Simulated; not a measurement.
# Er4Sn2S10, a composed functional: a self-consistent calculation at fixed positions

Program: an electronic-structure code (development build), plane waves with its own PAW datasets. The cell is disordered. It was generated, and needn't be a real material.

## Input

Lengths are in Å, energies in eV and positions fractional. Keys for the starting density, mixing and convergence are left out.

```yaml
crystal:
  lattice:
    - [7.521544, -0.626054, -0.707118]
    - [1.609743, 6.296293, 0.315393]
    - [0.84174, -0.377619, 6.687985]
  atoms:
    - { symbol: Er, position: [0.927057, 0.835868, 0.195111] }
    - { symbol: Er, position: [0.982324, 0.557229, 0.634371] }
    - { symbol: Er, position: [0.287388, 0.803995, 0.868947] }
    - { symbol: Er, position: [0.304411, 0.302544, 0.018323] }
    - { symbol: Sn, position: [0.342748, 0.13422, 0.556973] }
    - { symbol: Sn, position: [0.959848, 0.150852, 0.866758] }
    - { symbol: S, position: [0.412692, 0.522797, 0.474526] }
    - { symbol: S, position: [0.036767, 0.251479, 0.322596] }
    - { symbol: S, position: [0.626937, 0.5545, 0.896253] }
    - { symbol: S, position: [0.044541, 0.974311, 0.552505] }
    - { symbol: S, position: [0.590351, 0.273468, 0.718689] }
    - { symbol: S, position: [0.269887, 0.94255, 0.266542] }
    - { symbol: S, position: [0.676479, 0.073671, 0.4463] }
    - { symbol: S, position: [0.612836, 0.746042, 0.569454] }
    - { symbol: S, position: [0.884507, 0.456413, 0.067014] }
    - { symbol: S, position: [0.707883, 0.933077, 0.831927] }
kpoints:
  mp_grid: { grid: [3, 3, 3], shift: [0.0, 0.5, 0.5] }
magnetization:
  spin_polarized: false
scf:
  occupations: { method: fermi_dirac, width: 0.0671 }
  lower_state_search: "off"
hamiltonian:
  pseudopotentials: { kind: paw }
  xc: { exchange: { slater: 0.39, rpw86: 0.61 }, correlation: lda }
basis:
  ecutwfc: 420
```

## Result

- Free energy: -69498.6616 eV per cell, -4343.6664 eV per atom (its zero depends on the PAW datasets)
- Energy extrapolated to zero smearing: -69498.0481 eV per cell
- Valence electrons: 176
- k-points at the start of the run: 14
- Spin: not polarised

Electrons near each atom are the smooth valence density's integral over a sphere (radii in Å: Er 1.40, Sn 1.40, S 1.32). The spheres may overlap, only waves up to 11 Å⁻¹ are summed, and the values aren't ionic charges.

| Atom | Electrons |
|---|---|
| Er 1 | 20.10 |
| Er 2 | 20.05 |
| Er 3 | 20.12 |
| Er 4 | 20.04 |
| Sn 5 | 12.47 |
| Sn 6 | 12.58 |
| S 7 | 5.25 |
| S 8 | 5.46 |
| S 9 | 5.47 |
| S 10 | 5.62 |
| S 11 | 5.56 |
| S 12 | 5.47 |
| S 13 | 5.44 |
| S 14 | 5.38 |
| S 15 | 5.51 |
| S 16 | 5.44 |

Long-wave Fourier components of the smooth valence density, as its integral over the cell times exp(-iG·r), in electrons:

| h k l | d, Å | Re | Im |
|---|---|---|---|
| 1 0 0 | 7.478 | 25.2 | -22.2 |
| 0 0 1 | 6.746 | 11.6 | 23.8 |
| 0 1 0 | 6.420 | 10.5 | 3.31 |
| 1 1 0 | 5.310 | -12.5 | 7.99 |
| 1 0 1 | 5.091 | 7.49 | -21.0 |
| 1 0 -1 | 4.930 | -5.74 | -4.32 |
| 0 1 1 | 4.696 | 2.71 | -12.7 |
| 0 1 -1 | 4.607 | 0.49 | 7.74 |
| 1 -1 0 | 4.526 | 10.2 | -16.6 |
| 1 1 1 | 4.254 | 33.2 | 1.60 |
| 1 1 -1 | 4.096 | -1.93 | -2.97 |
| 1 -1 1 | 3.769 | 10.5 | -20.0 |
| 1 -1 -1 | 3.748 | 18.7 | 37.1 |
| 2 0 0 | 3.739 | 4.80 | 37.3 |

This state isn't known to be the ground state.
